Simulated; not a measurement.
# Ba3Sn2Br2O5, a composed functional: a self-consistent calculation at fixed positions

Program: an electronic-structure code (development build), plane waves with its own PAW datasets. The cell is a known structure type with other elements put in, then strained and with its atoms displaced. It was generated, and needn't be a real material.

## Input

Lengths are in Å, energies in eV and positions fractional. Keys for the starting density, mixing and convergence are left out.

```yaml
crystal:
  lattice:
    - [-0.01267, 4.12379, 0.0243]
    - [4.157588, -0.01267, 0.021519]
    - [2.009137, 1.984056, -12.301235]
  atoms:
    - { symbol: Ba, position: [0.492417, 0.504932, 0.997533] }
    - { symbol: Ba, position: [0.381279, 0.324944, 0.313227] }
    - { symbol: Ba, position: [0.66461, 0.682065, 0.657874] }
    - { symbol: Sn, position: [0.074502, 0.088602, 0.830649] }
    - { symbol: Sn, position: [0.955091, 0.881124, 0.173379] }
    - { symbol: Br, position: [0.163869, 0.163612, 0.597284] }
    - { symbol: Br, position: [0.815603, 0.778436, 0.386328] }
    - { symbol: O, position: [0.692523, 0.073058, 0.813816] }
    - { symbol: O, position: [0.018753, 0.631824, 0.807037] }
    - { symbol: O, position: [0.420554, 0.940963, 0.19217] }
    - { symbol: O, position: [0.893684, 0.413832, 0.181913] }
    - { symbol: O, position: [0.99817, 0.965831, 0.022639] }
kpoints:
  mp_grid: { grid: [5, 5, 2], shift: [0.0, 0.5, 0.5] }
magnetization:
  spin_polarized: false
scf:
  occupations: { method: fermi_dirac }
  lower_state_search: "off"
hamiltonian:
  pseudopotentials: { kind: paw }
  xc: { exchange: { rpbe: 0.32, slater: 0.68 }, correlation: vwn5 }
basis:
  ecutwfc: 420
```

## Result

- Free energy: -37760.6808 eV per cell, -3146.7234 eV per atom (its zero depends on the PAW datasets)
- Energy extrapolated to zero smearing: -37760.6314 eV per cell
- Valence electrons: 102
- k-points at the start of the run: 25
- Spin: not polarised

Electrons near each atom are the smooth valence density's integral over a sphere (radii in Å: Ba 1.40, Sn 1.40, Br 1.40, O 0.95). The spheres may overlap, only waves up to 11 Å⁻¹ are summed, and the values aren't ionic charges.

| Atom | Electrons |
|---|---|
| Ba 1 | 7.36 |
| Ba 2 | 7.59 |
| Ba 3 | 7.51 |
| Sn 4 | 13.59 |
| Sn 5 | 13.17 |
| Br 6 | 6.30 |
| Br 7 | 6.32 |
| O 8 | 5.97 |
| O 9 | 5.72 |
| O 10 | 5.76 |
| O 11 | 5.76 |
| O 12 | 5.75 |

Long-wave Fourier components of the smooth valence density, as its integral over the cell times exp(-iG·r), in electrons:

| h k l | d, Å | Re | Im |
|---|---|---|---|
| 0 0 1 | 12.323 | 17.7 | -2.06 |
| 0 0 2 | 6.162 | -22.1 | -2.41 |
| 0 0 3 | 4.108 | -15.3 | 1.84 |
| 0 1 0 | 4.106 | 15.6 | 4.12 |
| 0 1 1 | 4.093 | 12.6 | 2.65 |
| 1 0 0 | 4.075 | 18.6 | 4.23 |
| 1 0 1 | 4.059 | 10.4 | 3.61 |
| 0 1 -1 | 3.725 | 2.41 | -0.87 |
| 1 0 -1 | 3.703 | 8.72 | -3.36 |
| 0 1 2 | 3.694 | 1.95 | -0.31 |
| 1 0 2 | 3.668 | -3.93 | -3.04 |
| 0 1 -2 | 3.194 | -12.8 | -0.06 |
| 1 0 -2 | 3.181 | -8.72 | -1.91 |
| 0 1 3 | 3.162 | -10.3 | 0.34 |

This state isn't known to be the ground state.
